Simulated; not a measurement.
# Pd3Tl3Ce3, PBEsol: a self-consistent calculation at fixed positions

Program: an electronic-structure code (development build), plane waves with its own PAW datasets. The cell is a slab in vacuum. It was generated, and needn't be a real material.

## Input

Lengths are in Å, energies in eV and positions fractional. Keys for the starting density, mixing and convergence are left out.

```yaml
crystal:
  lattice:
    - [4.052765, 0.0, 0.0]
    - [-0.235249, -7.732973, 0.0]
    - [0.0, 0.0, 18.852048]
  atoms:
    - { symbol: Pd, position: [0.452577, 0.955467, 0.047101] }
    - { symbol: Tl, position: [0.012209, 0.832033, 0.129773] }
    - { symbol: Tl, position: [0.030246, 0.318271, 0.309234] }
    - { symbol: Tl, position: [0.037128, 0.186067, 0.042338] }
    - { symbol: Pd, position: [0.056538, 0.41359, 0.160649] }
    - { symbol: Pd, position: [4.2e-05, 0.958183, 0.282661] }
    - { symbol: Ce, position: [0.488097, 0.656434, 0.247005] }
    - { symbol: Ce, position: [0.48779, 0.152807, 0.188089] }
    - { symbol: Ce, position: [0.471088, 0.51505, 0.04609] }
kpoints:
  mp_grid: { grid: [5, 3, 1], shift: [0.0, 0.0, 0.0] }
magnetization:
  spin_polarized: false
scf:
  occupations: { method: cold, width: 0.0116 }
  lower_state_search: "off"
hamiltonian:
  pseudopotentials: { kind: paw }
  xc: pbesol
basis:
  ecutwfc: 420
```

## Result

- Free energy: -74060.4791 eV per cell, -8228.9421 eV per atom (its zero depends on the PAW datasets)
- Energy extrapolated to zero smearing: -74060.4792 eV per cell
- Valence electrons: 129
- k-points at the start of the run: 8
- Spin: not polarised

Electrons near each atom are the smooth valence density's integral over a sphere (radii in Å: Pd 1.40, Tl 1.40, Ce 1.40). The spheres may overlap, only waves up to 11 Å⁻¹ are summed, and the values aren't ionic charges.

| Atom | Electrons |
|---|---|
| Pd 1 | 17.36 |
| Tl 2 | 11.47 |
| Tl 3 | 11.31 |
| Tl 4 | 11.49 |
| Pd 5 | 17.39 |
| Pd 6 | 17.16 |
| Ce 7 | 9.27 |
| Ce 8 | 9.37 |
| Ce 9 | 9.31 |

Long-wave Fourier components of the smooth valence density, as its integral over the cell times exp(-iG·r), in electrons:

| h k l | d, Å | Re | Im |
|---|---|---|---|
| 0 0 1 | 18.852 | 55.1 | -88.0 |
| 0 0 2 | 9.426 | -17.5 | -42.1 |
| 0 1 0 | 7.733 | 13.7 | -9.96 |
| 0 1 1 | 7.154 | 1.11 | -8.78 |
| 0 1 -1 | 7.154 | 13.1 | 3.41 |
| 0 0 3 | 6.284 | 9.36 | -5.59 |
| 0 1 2 | 5.979 | 5.12 | 0.98 |
| 0 1 -2 | 5.979 | 5.02 | -1.14 |
| 0 1 3 | 4.877 | 15.4 | -4.69 |
| 0 1 -3 | 4.877 | 18.1 | -0.57 |
| 0 0 4 | 4.713 | 13.3 | -29.1 |
| 1 0 0 | 4.051 | 20.2 | -15.8 |
| 0 1 4 | 4.024 | 13.8 | -18.8 |
| 0 1 -4 | 4.024 | 11.2 | 22.5 |

This state isn't known to be the ground state.
